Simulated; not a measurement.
# V2Zr2Ga2, PBE with spin-orbit coupling: a self-consistent calculation at fixed positions

Program: an electronic-structure code (development build), plane waves with its own PAW datasets. The cell is a known structure type with other elements put in, at an estimated volume. It was generated, and needn't be a real material.

## Input

Lengths are in Å, energies in eV and positions fractional. Keys for the starting density, mixing and convergence are left out.

```yaml
crystal:
  lattice:
    - [3.805678, 0.0, 0.0]
    - [0.0, 3.805678, 0.0]
    - [0.0, 0.0, 7.428023]
  atoms:
    - { symbol: V, position: [0.0, 0.0, 0.0] }
    - { symbol: V, position: [0.5, 0.5, 0.0] }
    - { symbol: Zr, position: [0.5, 0.0, 0.64] }
    - { symbol: Zr, position: [0.0, 0.5, 0.36] }
    - { symbol: Ga, position: [0.5, 0.0, 0.255] }
    - { symbol: Ga, position: [0.0, 0.5, 0.745] }
kpoints:
  mp_grid: { grid: [5, 5, 3], shift: [0.5, 0.5, 0.5] }
magnetization:
  noncollinear: true
  spin_orbit: true
scf:
  occupations: { method: methfessel_paxton, width: 0.0196 }
hamiltonian:
  pseudopotentials: { kind: paw_fr }
  xc: pbe
basis:
  ecutwfc: 420
```

## Result

- Free energy: -21762.8001 eV per cell, -3627.1333 eV per atom (its zero depends on the PAW datasets)
- Energy extrapolated to zero smearing: -21762.7999 eV per cell
- Valence electrons: 76
- k-points at the start of the run: 12
- Spin: spinor wavefunctions, with every site's spin moment under 0.01 μB

Electrons near each atom are the smooth valence density's integral over a sphere (radii in Å: V 1.40, Zr 1.40, Ga 1.40). The spheres may overlap, only waves up to 11 Å⁻¹ are summed, and the values aren't ionic charges.

| Atom | Electrons |
|---|---|
| V 1 | 12.17 |
| V 2 | 12.17 |
| Zr 3 | 9.95 |
| Zr 4 | 9.95 |
| Ga 5 | 12.45 |
| Ga 6 | 12.45 |

Long-wave Fourier components of the smooth valence density, as its integral over the cell times exp(-iG·r), in electrons:

| h k l | d, Å | Re | Im |
|---|---|---|---|
| 0 0 1 | 7.428 | 9.75 | 0.00 |
| 0 0 2 | 3.714 | -3.84 | 0.00 |
| 0 1 1 | 3.387 | 0.00 | -9.05 |
| 0 1 -1 | 3.387 | 0.00 | 9.05 |
| 1 0 1 | 3.387 | 0.00 | 9.05 |
| 1 0 -1 | 3.387 | 0.00 | -9.05 |
| 1 1 0 | 2.691 | -12.1 | 0.00 |
| 1 -1 0 | 2.691 | -12.1 | 0.00 |
| 0 1 2 | 2.658 | 0.00 | -8.72 |
| 0 1 -2 | 2.658 | 0.00 | 8.72 |
| 1 0 2 | 2.658 | 0.00 | 8.72 |
| 1 0 -2 | 2.658 | 0.00 | -8.72 |
| 1 1 1 | 2.530 | 20.8 | 0.00 |
| 1 1 -1 | 2.530 | 20.8 | 0.00 |

This state isn't known to be the ground state.
